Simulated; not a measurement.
# I6ZrCs2, a composed functional: a self-consistent calculation at fixed positions

Program: an electronic-structure code (development build), plane waves with its own PAW datasets. The cell is a known structure type with other elements put in, then strained and with its atoms displaced. It was generated, and needn't be a real material.

## Input

Lengths are in Å, energies in eV and positions fractional. Keys for the starting density, mixing and convergence are left out.

```yaml
crystal:
  lattice:
    - [0.01008, 5.856763, 5.733285]
    - [5.910571, -0.004908, 5.748273]
    - [5.882196, 5.843376, 0.023467]
  atoms:
    - { symbol: I, position: [0.753827, 0.231771, 0.244248] }
    - { symbol: I, position: [0.217965, 0.746883, 0.258681] }
    - { symbol: I, position: [0.249693, 0.762179, 0.742273] }
    - { symbol: I, position: [0.761082, 0.222144, 0.750928] }
    - { symbol: I, position: [0.278913, 0.253439, 0.730033] }
    - { symbol: I, position: [0.715476, 0.81064, 0.250308] }
    - { symbol: Zr, position: [0.994595, 0.04082, 0.990984] }
    - { symbol: Cs, position: [0.256588, 0.215801, 0.265586] }
    - { symbol: Cs, position: [0.734027, 0.764696, 0.738751] }
kpoints:
  mp_grid: { grid: [3, 3, 3], shift: [0.0, 0.0, 0.0] }
magnetization:
  spin_polarized: false
scf:
  occupations: { method: cold, width: 0.0609 }
  lower_state_search: "off"
hamiltonian:
  pseudopotentials: { kind: paw }
  xc:
    exchange: { pbe: { weight: 1.0, kappa: 1.152, mu: 0.1971 } }
    correlation: lda
basis:
  ecutwfc: 420
```

## Result

- Free energy: -61009.1505 eV per cell, -6778.7945 eV per atom (its zero depends on the PAW datasets)
- Energy extrapolated to zero smearing: -61009.1505 eV per cell
- Valence electrons: 132
- k-points at the start of the run: 14
- Spin: not polarised

Electrons near each atom are the smooth valence density's integral over a sphere (radii in Å: I 1.40, Zr 1.40, Cs 1.40). The spheres may overlap, only waves up to 11 Å⁻¹ are summed, and the values aren't ionic charges.

| Atom | Electrons |
|---|---|
| I 1 | 15.24 |
| I 2 | 15.17 |
| I 3 | 15.16 |
| I 4 | 15.19 |
| I 5 | 15.17 |
| I 6 | 15.20 |
| Zr 7 | 9.89 |
| Cs 8 | 6.71 |
| Cs 9 | 6.70 |

Long-wave Fourier components of the smooth valence density, as its integral over the cell times exp(-iG·r), in electrons:

| h k l | d, Å | Re | Im |
|---|---|---|---|
| 0 1 0 | 6.742 | 22.4 | -2.98 |
| 1 1 1 | 6.735 | 14.5 | -1.37 |
| 1 0 0 | 6.719 | 7.49 | 0.38 |
| 0 0 1 | 6.699 | 5.96 | 0.49 |
| 0 1 1 | 5.891 | 24.6 | -6.32 |
| 1 0 1 | 5.853 | 25.8 | 2.84 |
| 1 1 0 | 5.729 | 25.6 | 7.00 |
| 1 -1 0 | 4.159 | -10.2 | 8.65 |
| 1 1 2 | 4.146 | -8.01 | -6.74 |
| 1 2 1 | 4.121 | -7.21 | 10.0 |
| 2 1 1 | 4.097 | -7.00 | -1.35 |
| 1 0 -1 | 4.094 | -7.64 | 5.07 |
| 0 1 -1 | 4.091 | -7.57 | 1.03 |
| 0 2 1 | 3.550 | 13.2 | -6.17 |

This state isn't known to be the ground state.
